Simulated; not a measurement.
# Sc3Ag3Sb3, PBE: a self-consistent calculation at fixed positions

Program: an electronic-structure code (development build), plane waves with its own PAW datasets. The cell is a known structure type with other elements put in, then strained and with its atoms displaced. It was generated, and needn't be a real material.

## Input

Lengths are in Å, energies in eV and positions fractional. Keys for the starting density, mixing and convergence are left out.

```yaml
crystal:
  lattice:
    - [3.614167, 6.284971, -0.011378]
    - [-3.646405, 6.303583, -0.05364]
    - [0.025893, -0.022999, 4.372379]
  atoms:
    - { symbol: Sc, position: [0.558138, 0.43106, 0.514449] }
    - { symbol: Sc, position: [0.423855, 0.008423, 0.4844] }
    - { symbol: Sc, position: [0.996763, 0.569791, 0.517094] }
    - { symbol: Ag, position: [0.237778, 0.768267, 0.989] }
    - { symbol: Ag, position: [0.766604, 0.983804, 0.974429] }
    - { symbol: Ag, position: [0.999693, 0.245479, 0.021668] }
    - { symbol: Sb, position: [0.648349, 0.667197, 0.019161] }
    - { symbol: Sb, position: [0.337623, 0.342588, 0.006904] }
    - { symbol: Sb, position: [0.014262, 0.994715, 0.507539] }
kpoints:
  mp_grid: { grid: [3, 3, 4], shift: [0.0, 0.5, 0.5] }
magnetization:
  spin_polarized: false
scf:
  occupations: { method: gaussian, width: 0.0258 }
  lower_state_search: "off"
hamiltonian:
  pseudopotentials: { kind: paw }
  xc: pbe
basis:
  ecutwfc: 420
```

## Result

- Free energy: -48636.2752 eV per cell, -5404.0306 eV per atom (its zero depends on the PAW datasets)
- Energy extrapolated to zero smearing: -48636.2723 eV per cell
- Valence electrons: 135
- k-points at the start of the run: 18
- Spin: not polarised

Electrons near each atom are the smooth valence density's integral over a sphere (radii in Å: Sc 1.40, Ag 1.40, Sb 1.40). The spheres may overlap, only waves up to 11 Å⁻¹ are summed, and the values aren't ionic charges.

| Atom | Electrons |
|---|---|
| Sc 1 | 9.44 |
| Sc 2 | 9.43 |
| Sc 3 | 9.39 |
| Ag 4 | 18.22 |
| Ag 5 | 18.10 |
| Ag 6 | 18.11 |
| Sb 7 | 13.26 |
| Sb 8 | 13.26 |
| Sb 9 | 13.26 |

Long-wave Fourier components of the smooth valence density, as its integral over the cell times exp(-iG·r), in electrons:

| h k l | d, Å | Re | Im |
|---|---|---|---|
| 0 1 0 | 6.303 | 11.2 | 2.03 |
| 1 1 0 | 6.294 | 12.2 | -0.94 |
| 1 0 0 | 6.275 | 10.9 | -2.60 |
| 0 0 1 | 4.372 | 33.1 | 0.94 |
| 1 2 0 | 3.641 | 8.76 | 15.1 |
| 1 -1 0 | 3.630 | 12.3 | 13.6 |
| 2 1 0 | 3.625 | 8.04 | -16.6 |
| 0 1 -1 | 3.619 | 3.53 | 0.09 |
| 1 1 -1 | 3.608 | 7.48 | -3.20 |
| 1 0 1 | 3.596 | -0.19 | 1.44 |
| 1 0 -1 | 3.579 | 2.22 | 0.20 |
| 1 1 1 | 3.573 | -3.52 | 2.19 |
| 0 1 1 | 3.567 | -1.54 | 3.32 |
| 0 2 0 | 3.151 | 2.84 | 5.30 |

This state isn't known to be the ground state.
